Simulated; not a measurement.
# Ce4Pd4Sn4, PBE: a self-consistent calculation at fixed positions

Program: an electronic-structure code (development build), plane waves with its own PAW datasets. The cell is a crystal's, with a point defect. It was generated, and needn't be a real material.

## Input

Lengths are in Å, energies in eV and positions fractional. Keys for the starting density, mixing and convergence are left out.

```yaml
crystal:
  lattice:
    - [7.79376, -0.034475, -0.058862]
    - [-0.036439, 8.127021, -0.058685]
    - [-0.036748, -0.034663, 4.690486]
  atoms:
    - { symbol: Ce, position: [0.484317, 0.200649, 0.765604] }
    - { symbol: Ce, position: [0.50929, 0.78959, 0.248379] }
    - { symbol: Pd, position: [0.011599, 0.698589, 0.250382] }
    - { symbol: Ce, position: [0.991572, 0.293397, 0.760048] }
    - { symbol: Pd, position: [0.710224, 0.58855, 0.750053] }
    - { symbol: Pd, position: [0.302628, 0.416229, 0.261877] }
    - { symbol: Ce, position: [0.806469, 0.084828, 0.257073] }
    - { symbol: Pd, position: [0.197981, 0.909072, 0.746785] }
    - { symbol: Sn, position: [0.815219, 0.921998, 0.740853] }
    - { symbol: Sn, position: [0.191963, 0.082583, 0.251321] }
    - { symbol: Sn, position: [0.684729, 0.409398, 0.24789] }
    - { symbol: Sn, position: [0.317732, 0.581073, 0.752278] }
kpoints:
  mp_grid: { grid: [3, 3, 4], shift: [0.0, 0.0, 0.0] }
magnetization:
  spin_polarized: false
scf:
  occupations: { method: fermi_dirac }
  lower_state_search: "off"
hamiltonian:
  pseudopotentials: { kind: paw }
  xc: pbe
basis:
  ecutwfc: 420
```

## Result

- Free energy: -78295.0525 eV per cell, -6524.5877 eV per atom (its zero depends on the PAW datasets)
- Energy extrapolated to zero smearing: -78294.6125 eV per cell
- Valence electrons: 176
- k-points at the start of the run: 19
- Spin: not polarised

Electrons near each atom are the smooth valence density's integral over a sphere (radii in Å: Ce 1.40, Pd 1.40, Sn 1.40). The spheres may overlap, only waves up to 11 Å⁻¹ are summed, and the values aren't ionic charges.

| Atom | Electrons |
|---|---|
| Ce 1 | 9.30 |
| Ce 2 | 9.28 |
| Pd 3 | 16.91 |
| Ce 4 | 9.33 |
| Pd 5 | 17.21 |
| Pd 6 | 17.27 |
| Ce 7 | 9.78 |
| Pd 8 | 17.20 |
| Sn 9 | 12.51 |
| Sn 10 | 12.38 |
| Sn 11 | 12.40 |
| Sn 12 | 12.30 |

Long-wave Fourier components of the smooth valence density, as the integral over the cell of the density times exp(-iG·r), in electrons:

| h k l | d, Å | Re | Im |
|---|---|---|---|
| 0 1 0 | 8.126 | -7.79 | 9.58 |
| 1 0 0 | 7.793 | 5.29 | -7.12 |
| 1 -1 0 | 5.650 | 20.9 | -13.4 |
| 1 1 0 | 5.599 | 15.9 | 3.15 |
| 0 0 1 | 4.690 | -0.88 | -0.19 |
| 0 1 -1 | 4.088 | 12.5 | -9.73 |
| 0 2 0 | 4.063 | 14.0 | 0.89 |
| 1 0 -1 | 4.046 | 7.13 | 4.28 |
| 0 1 1 | 4.036 | -13.2 | 8.30 |
| 1 0 1 | 3.991 | -8.30 | -3.35 |
| 2 0 0 | 3.896 | -33.4 | -2.12 |
| 1 1 -1 | 3.634 | -16.0 | -7.56 |
| 1 -2 0 | 3.616 | -13.8 | 0.11 |
| 1 -1 -1 | 3.610 | -1.21 | -2.40 |

This state isn't known to be the ground state. Spin polarisation was switched off, and a magnetic state may lie much lower.
